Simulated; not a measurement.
# F6MgPd, PBE: a self-consistent calculation at fixed positions

Program: an electronic-structure code (development build), plane waves with its own PAW datasets. The cell is strained, with displaced atoms. It was generated, and needn't be a real material.

## Input

Lengths are in Å, energies in eV and positions fractional. Keys for the starting density, mixing and convergence are left out.

```yaml
crystal:
  lattice:
    - [2.461442, 4.389395, -0.131065]
    - [-2.340029, 4.319296, -0.163583]
    - [-0.011132, -3.056388, 4.557301]
  atoms:
    - { symbol: F, position: [0.236834, 0.637607, 0.778948] }
    - { symbol: F, position: [0.886733, 0.253292, 0.777262] }
    - { symbol: F, position: [0.624643, 0.909632, 0.77278] }
    - { symbol: F, position: [0.760592, 0.35488, 0.20186] }
    - { symbol: F, position: [0.089827, 0.754443, 0.22408] }
    - { symbol: F, position: [0.387903, 0.094038, 0.233135] }
    - { symbol: Mg, position: [0.493093, 0.503741, 0.509303] }
    - { symbol: Pd, position: [0.011158, 0.001854, 0.002614] }
kpoints:
  mp_grid: { grid: [5, 5, 4], shift: [0.0, 0.0, 0.0] }
magnetization:
  spin_polarized: false
scf:
  occupations: { method: methfessel_paxton, width: 0.0109 }
  lower_state_search: "off"
hamiltonian:
  pseudopotentials: { kind: paw }
  xc: pbe
basis:
  ecutwfc: 420
```

## Result

- Free energy: -13745.1012 eV per cell, -1718.1376 eV per atom (its zero depends on the PAW datasets)
- Energy extrapolated to zero smearing: -13745.1012 eV per cell
- Valence electrons: 70
- k-points at the start of the run: 51
- Spin: not polarised

Electrons near each atom are the smooth valence density's integral over a sphere (radii in Å: F 0.96, Mg 1.40, Pd 1.40). The spheres may overlap, only waves up to 11 Å⁻¹ are summed, and the values aren't ionic charges.

| Atom | Electrons |
|---|---|
| F 1 | 6.88 |
| F 2 | 6.77 |
| F 3 | 6.77 |
| F 4 | 6.88 |
| F 5 | 6.73 |
| F 6 | 6.80 |
| Mg 7 | 9.52 |
| Pd 8 | 19.58 |

Long-wave Fourier components of the smooth valence density, as its integral over the cell times exp(-iG·r), in electrons:

| h k l | d, Å | Re | Im |
|---|---|---|---|
| 0 0 1 | 4.451 | 12.8 | 0.39 |
| 1 1 -1 | 4.218 | 8.23 | -2.29 |
| 1 0 0 | 4.030 | 7.36 | -0.20 |
| 0 1 0 | 3.913 | 8.09 | -0.26 |
| 1 0 -1 | 3.622 | 24.3 | 1.21 |
| 0 1 -1 | 3.599 | 23.3 | 0.36 |
| 1 1 0 | 3.533 | 23.9 | 0.35 |
| 1 1 -2 | 2.739 | 15.6 | 0.08 |
| 1 0 1 | 2.601 | 14.3 | -0.17 |
| 0 1 1 | 2.545 | 12.7 | -1.74 |
| 2 1 -1 | 2.513 | 3.43 | -0.06 |
| 1 2 -1 | 2.449 | 2.94 | -0.34 |
| 1 -1 0 | 2.400 | 0.04 | -0.47 |
| 0 1 -2 | 2.294 | 1.77 | -1.30 |

This state isn't known to be the ground state.
